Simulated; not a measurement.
# HfRh, PBE0: a self-consistent calculation at fixed positions

Program: an electronic-structure code (development build), plane waves with its own PAW datasets. The cell is a known structure type with other elements put in, at an estimated volume. It was generated, and needn't be a real material.

## Input

Lengths are in Å, energies in eV and positions fractional. Keys for the starting density, mixing and convergence are left out.

```yaml
crystal:
  lattice:
    - [3.127769, 0.0, 0.0]
    - [0.0, 3.127769, 0.0]
    - [0.0, 0.0, 3.127769]
  atoms:
    - { symbol: Hf, position: [0.0, 0.0, 0.0] }
    - { symbol: Rh, position: [0.5, 0.5, 0.5] }
kpoints:
  mp_grid: { grid: [4, 4, 4], shift: [0, 0, 0] }
magnetization:
  spin_polarized: false
scf:
  occupations: { method: fermi_dirac, width: 0.0515 }
hamiltonian:
  pseudopotentials: { kind: paw }
  xc: pbe0
basis:
  ecutwfc: 420
```

## Result

The hybrid ran on the mesh above. Its free energy and density were then corrected to a 6×6×6 mesh, by adding the change that a PBE run showed between the two meshes.

- Free energy: -22125.0766 eV per cell, -11062.5383 eV per atom (its zero depends on the PAW datasets)
- Valence electrons: 43
- k-points at the start of the run: 10
- Spin: not polarised

Electrons near each atom are the smooth valence density's integral over a sphere (radii in Å: Hf 1.40, Rh 1.40). The spheres may overlap, only waves up to 11 Å⁻¹ are summed, and the values aren't ionic charges.

| Atom | Electrons |
|---|---|
| Hf 1 | 24.27 |
| Rh 2 | 16.76 |

Long-wave Fourier components of the smooth valence density, as its integral over the cell times exp(-iG·r), in electrons:

| h k l | d, Å | Re | Im |
|---|---|---|---|
| 0 0 1 | 3.128 | 6.70 | 0.00 |
| 0 1 0 | 3.128 | 6.70 | 0.00 |
| 1 0 0 | 3.128 | 6.70 | 0.00 |
| 0 1 1 | 2.212 | 21.2 | 0.00 |
| 0 1 -1 | 2.212 | 21.2 | 0.00 |
| 1 0 1 | 2.212 | 21.2 | 0.00 |
| 1 0 -1 | 2.212 | 21.2 | 0.00 |
| 1 1 0 | 2.212 | 21.2 | 0.00 |
| 1 -1 0 | 2.212 | 21.2 | 0.00 |
| 1 1 1 | 1.806 | 5.15 | 0.00 |
| 1 1 -1 | 1.806 | 5.15 | 0.00 |
| 1 -1 1 | 1.806 | 5.15 | 0.00 |
| 1 -1 -1 | 1.806 | 5.15 | 0.00 |
| 0 0 2 | 1.564 | 12.6 | 0.00 |

This state isn't known to be the ground state.
